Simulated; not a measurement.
# Be16O16, PBEsol +U: a self-consistent calculation at fixed positions

Program: an electronic-structure code (development build), plane waves with its own PAW datasets. The cell is a crystal's, with a point defect. It was generated, and needn't be a real material.

## Input

Lengths are in Å, energies in eV and positions fractional. Keys for the starting density, mixing and convergence are left out.

```yaml
crystal:
  lattice:
    - [5.37398724, 0.0, 0.0]
    - [-2.68699362, 4.65400947, 0.0]
    - [0.0, 0.0, 8.6789894]
  atoms:
    - { symbol: Be, position: [0.166666667, 0.833333333, 0.0] }
    - { symbol: Be, position: [0.166666667, 0.833333333, 0.5] }
    - { symbol: Be, position: [0.183224201, 0.3416121, 0.003005192] }
    - { symbol: Be, position: [0.166666667, 0.333333333, 0.5] }
    - { symbol: Be, position: [0.6583879, 0.816775799, 0.003005192] }
    - { symbol: Be, position: [0.666666667, 0.833333333, 0.5] }
    - { symbol: Be, position: [0.6583879, 0.3416121, 0.003005192] }
    - { symbol: Be, position: [0.666666667, 0.333333333, 0.5] }
    - { symbol: Be, position: [0.333333333, 0.666666667, 0.25] }
    - { symbol: Be, position: [0.333333333, 0.666666667, 0.75] }
    - { symbol: Be, position: [0.333333333, 0.166666667, 0.25] }
    - { symbol: Be, position: [0.333333333, 0.166666667, 0.75] }
    - { symbol: Be, position: [0.833333333, 0.666666667, 0.25] }
    - { symbol: Be, position: [0.833333333, 0.666666667, 0.75] }
    - { symbol: Be, position: [0.833333333, 0.166666667, 0.25] }
    - { symbol: Be, position: [0.833333333, 0.166666667, 0.740626415] }
    - { symbol: O, position: [0.166666667, 0.833333333, 0.1895] }
    - { symbol: O, position: [0.166666667, 0.833333333, 0.6895] }
    - { symbol: O, position: [0.166666667, 0.333333333, 0.1895] }
    - { symbol: O, position: [0.166666667, 0.333333333, 0.6895] }
    - { symbol: O, position: [0.666666667, 0.833333333, 0.1895] }
    - { symbol: O, position: [0.666666667, 0.833333333, 0.6895] }
    - { symbol: O, position: [0.666666667, 0.333333333, 0.1895] }
    - { symbol: O, position: [0.666666667, 0.333333333, 0.6895] }
    - { symbol: O, position: [0.333333333, 0.666666667, 0.4395] }
    - { symbol: O, position: [0.333333333, 0.666666667, 0.9395] }
    - { symbol: O, position: [0.333333333, 0.166666667, 0.4395] }
    - { symbol: O, position: [0.333333333, 0.166666667, 0.9395] }
    - { symbol: O, position: [0.833333333, 0.666666667, 0.4395] }
    - { symbol: O, position: [0.833333333, 0.666666667, 0.9395] }
    - { symbol: O, position: [0.833333333, 0.166666667, 0.4395] }
    - { symbol: O, position: [0.833333333, 0.166666667, 0.9395], spin: 1.0 }
kpoints:
  mp_grid: { grid: [4, 4, 2], shift: [0.0, 0.0, 0.0] }
magnetization:
  spin_polarized: true
scf:
  occupations: { method: fermi_dirac }
hamiltonian:
  pseudopotentials: { kind: paw }
  xc: pbesol
  hubbard:
    projectors: all-electron-ortho-atomic
    sites: [{ species: O, l: p, u_eff: 5.6 }]
basis:
  ecutwfc: 420
total_charge: 1
```

## Result

- Free energy: -10453.6783 eV per cell, -326.6774 eV per atom (its zero depends on the PAW datasets)
- Energy extrapolated to zero smearing: -10453.6444 eV per cell
- Valence electrons: 127
- k-points at the start of the run: 8
- Spin: collinear
- Total spin moment of the cell: about 0.9 μB

Electrons near each atom are the smooth valence density's integral over a sphere (radii in Å: Be 1.31, O 0.95). The spheres may overlap, only waves up to 11 Å⁻¹ are summed, and the values aren't ionic charges. The spin moments are the program's own, from other spheres that don't overlap.

| Atom | Electrons | Spin moment, μB |
|---|---|---|
| Be 1 | 4.50 | 0.00 |
| Be 2 | 4.50 | 0.00 |
| Be 3 | 4.52 | 0.00 |
| Be 4 | 4.50 | 0.00 |
| Be 5 | 4.52 | 0.00 |
| Be 6 | 4.50 | 0.00 |
| Be 7 | 4.52 | 0.00 |
| Be 8 | 4.50 | 0.00 |
| Be 9 | 4.50 | 0.00 |
| Be 10 | 4.50 | 0.00 |
| Be 11 | 4.50 | 0.00 |
| Be 12 | 4.50 | 0.00 |
| Be 13 | 4.50 | 0.00 |
| Be 14 | 4.50 | 0.00 |
| Be 15 | 4.49 | 0.00 |
| Be 16 | 4.43 | 0.01 |
| O 17 | 5.97 | 0.01 |
| O 18 | 5.97 | 0.01 |
| O 19 | 5.97 | 0.03 |
| O 20 | 5.97 | 0.04 |
| O 21 | 5.97 | 0.03 |
| O 22 | 5.97 | 0.04 |
| O 23 | 5.97 | 0.03 |
| O 24 | 5.97 | 0.04 |
| O 25 | 5.96 | 0.02 |
| O 26 | 5.99 | 0.00 |
| O 27 | 5.96 | 0.02 |
| O 28 | 5.99 | 0.00 |
| O 29 | 5.96 | 0.02 |
| O 30 | 5.99 | 0.00 |
| O 31 | 5.97 | 0.01 |
| O 32 | 5.71 | 0.44 |

Long-wave Fourier components of the smooth valence density, as its integral over the cell times exp(-iG·r), in electrons:

| h k l | d, Å | Re | Im |
|---|---|---|---|
| 0 0 1 | 8.679 | -0.21 | -0.14 |
| 1 0 0 | 4.654 | -0.25 | -0.31 |
| 0 1 0 | 4.654 | -0.25 | 0.31 |
| 1 -1 0 | 4.654 | 0.25 | -0.31 |
| 0 0 2 | 4.340 | -0.06 | -0.29 |
| 0 1 1 | 4.101 | -0.35 | 0.26 |
| 0 1 -1 | 4.101 | -0.20 | 0.32 |
| 1 0 1 | 4.101 | -0.20 | -0.32 |
| 1 0 -1 | 4.101 | -0.35 | -0.26 |
| 1 -1 1 | 4.101 | 0.35 | -0.26 |
| 1 -1 -1 | 4.101 | 0.20 | -0.32 |
| 0 1 2 | 3.174 | -0.32 | 0.02 |
| 0 1 -2 | 3.174 | -0.02 | 0.23 |
| 1 0 2 | 3.174 | -0.02 | -0.23 |

This state isn't known to be the ground state.
